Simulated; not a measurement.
# O4CaGeLi2, r2SCAN: a self-consistent calculation at fixed positions

Program: an electronic-structure code (development build), plane waves with its own PAW datasets. The cell is a slab in vacuum. It was generated, and needn't be a real material.

## Input

Lengths are in Å, energies in eV and positions fractional. Keys for the starting density, mixing and convergence are left out.

```yaml
crystal:
  lattice:
    - [4.906402, 0.0, 0.0]
    - [-2.199841, -4.509557, 0.0]
    - [0.0, 0.0, 20.39804]
  atoms:
    - { symbol: O, position: [0.047934, 0.307866, 0.55261325] }
    - { symbol: O, position: [0.477503, 0.112482, 0.49577722] }
    - { symbol: O, position: [0.804403, 0.784947, 0.47910508] }
    - { symbol: O, position: [0.027108, 0.365928, 0.4167067] }
    - { symbol: Ca, position: [0.159594, 0.813801, 0.5832933] }
    - { symbol: Ge, position: [0.829608, 0.143461, 0.48460666] }
    - { symbol: Li, position: [0.485623, 0.471515, 0.535733] }
    - { symbol: Li, position: [0.187758, 0.830364, 0.43569275] }
kpoints:
  mp_grid: { grid: [4, 4, 1], shift: [0.5, 0.0, 0.0] }
magnetization:
  spin_polarized: false
scf:
  occupations: { method: methfessel_paxton, width: 0.0768 }
  lower_state_search: "off"
hamiltonian:
  pseudopotentials: { kind: paw }
  xc: r2scan
efield:
  axis: 3
  dipole_correction: true
basis:
  ecutwfc: 500
```

## Result

- Free energy: -8812.0538 eV per cell, -1101.5067 eV per atom (its zero depends on the PAW datasets)
- Energy extrapolated to zero smearing: -8812.0537 eV per cell
- Valence electrons: 54
- k-points at the start of the run: 8
- Spin: not polarised

Electrons near each atom are the smooth valence density's integral over a sphere (radii in Å: O 0.95, Ca 1.40, Ge 1.40, Li 1.40). The spheres may overlap, only waves up to 11 Å⁻¹ are summed, and the values aren't ionic charges.

| Atom | Electrons |
|---|---|
| O 1 | 5.76 |
| O 2 | 5.84 |
| O 3 | 5.73 |
| O 4 | 5.59 |
| Ca 5 | 8.34 |
| Ge 6 | 15.36 |
| Li 7 | 3.30 |
| Li 8 | 3.05 |

Long-wave Fourier components of the smooth valence density, as its integral over the cell times exp(-iG·r), in electrons:

| h k l | d, Å | Re | Im |
|---|---|---|---|
| 0 0 1 | 20.398 | -50.6 | 0.91 |
| 0 0 2 | 10.199 | 41.5 | -1.08 |
| 0 0 3 | 6.799 | -29.5 | 0.38 |
| 0 0 4 | 5.099 | 17.7 | 0.97 |
| 0 1 0 | 4.510 | 8.32 | -8.29 |
| 1 0 0 | 4.410 | 15.0 | 3.46 |
| 0 1 1 | 4.403 | -11.4 | 9.19 |
| 0 1 -1 | 4.403 | -5.44 | 7.57 |
| 1 0 1 | 4.310 | -9.36 | -4.95 |
| 1 0 -1 | 4.310 | -17.1 | -4.05 |
| 1 -1 0 | 4.207 | -8.74 | 7.85 |
| 0 1 2 | 4.124 | 13.5 | -9.46 |
| 0 1 -2 | 4.124 | 3.98 | -7.70 |
| 1 -1 1 | 4.120 | 11.2 | -7.61 |

This state isn't known to be the ground state.
